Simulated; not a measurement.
# Al4Lu2Ge4, a composed functional: a self-consistent calculation at fixed positions

Program: an electronic-structure code (development build), plane waves with its own PAW datasets. The cell is disordered. It was generated, and needn't be a real material.

## Input

Lengths are in Å, energies in eV and positions fractional. Keys for the starting density, mixing and convergence are left out.

```yaml
crystal:
  lattice:
    - [5.869077, 0.217811, 0.955614]
    - [-0.103635, 5.333297, -0.931653]
    - [0.072233, 0.151166, 6.631467]
  atoms:
    - { symbol: Al, position: [0.014225, 0.011145, 0.69496] }
    - { symbol: Al, position: [0.627707, 0.103725, 0.213772] }
    - { symbol: Al, position: [0.211742, 0.930277, 0.207015] }
    - { symbol: Al, position: [0.377502, 0.292899, 0.560287] }
    - { symbol: Lu, position: [0.894581, 0.494339, 0.440894] }
    - { symbol: Lu, position: [0.474444, 0.857412, 0.767997] }
    - { symbol: Ge, position: [0.637552, 0.378778, 0.874948] }
    - { symbol: Ge, position: [0.405658, 0.517388, 0.239742] }
    - { symbol: Ge, position: [0.877859, 0.71361, 0.053138] }
    - { symbol: Ge, position: [0.12747, 0.312814, 0.005643] }
kpoints:
  mp_grid: { grid: [3, 4, 3], shift: [0.0, 0.5, 0.0] }
magnetization:
  spin_polarized: false
scf:
  occupations: { method: fermi_dirac }
  lower_state_search: "off"
hamiltonian:
  pseudopotentials: { kind: paw }
  xc: { exchange: r2scan, correlation: pbe }
basis:
  ecutwfc: 500
```

## Result

- Free energy: -48852.6243 eV per cell, -4885.2624 eV per atom (its zero depends on the PAW datasets)
- Energy extrapolated to zero smearing: -48852.5460 eV per cell
- Valence electrons: 118
- k-points at the start of the run: 18
- Spin: not polarised

Electrons near each atom are the smooth valence density's integral over a sphere (radii in Å: Al 1.40, Lu 1.40, Ge 1.40). The spheres may overlap, only waves up to 11 Å⁻¹ are summed, and the values aren't ionic charges.

| Atom | Electrons |
|---|---|
| Al 1 | 1.96 |
| Al 2 | 2.11 |
| Al 3 | 2.07 |
| Al 4 | 2.11 |
| Lu 5 | 22.77 |
| Lu 6 | 22.79 |
| Ge 7 | 13.05 |
| Ge 8 | 13.08 |
| Ge 9 | 13.02 |
| Ge 10 | 12.98 |

Long-wave Fourier components of the smooth valence density, as its integral over the cell times exp(-iG·r), in electrons:

| h k l | d, Å | Re | Im |
|---|---|---|---|
| 0 0 1 | 6.460 | 14.3 | 4.58 |
| 1 0 0 | 5.861 | -5.55 | 10.2 |
| 0 1 0 | 5.353 | -32.1 | 7.47 |
| 1 0 1 | 4.769 | -9.53 | -29.8 |
| 0 1 -1 | 4.465 | 13.1 | -27.4 |
| 1 0 -1 | 4.010 | -4.48 | 16.4 |
| 1 1 0 | 3.984 | -22.4 | -22.6 |
| 1 -1 0 | 3.922 | -11.7 | -3.22 |
| 0 1 1 | 3.848 | 1.62 | 22.5 |
| 1 -1 1 | 3.748 | 15.6 | -10.5 |
| 1 1 1 | 3.399 | 21.1 | 7.23 |
| 1 1 -1 | 3.383 | -16.6 | 11.9 |
| 0 0 2 | 3.230 | 2.49 | 16.4 |
| 1 0 2 | 3.061 | 35.2 | 9.31 |

This state isn't known to be the ground state.
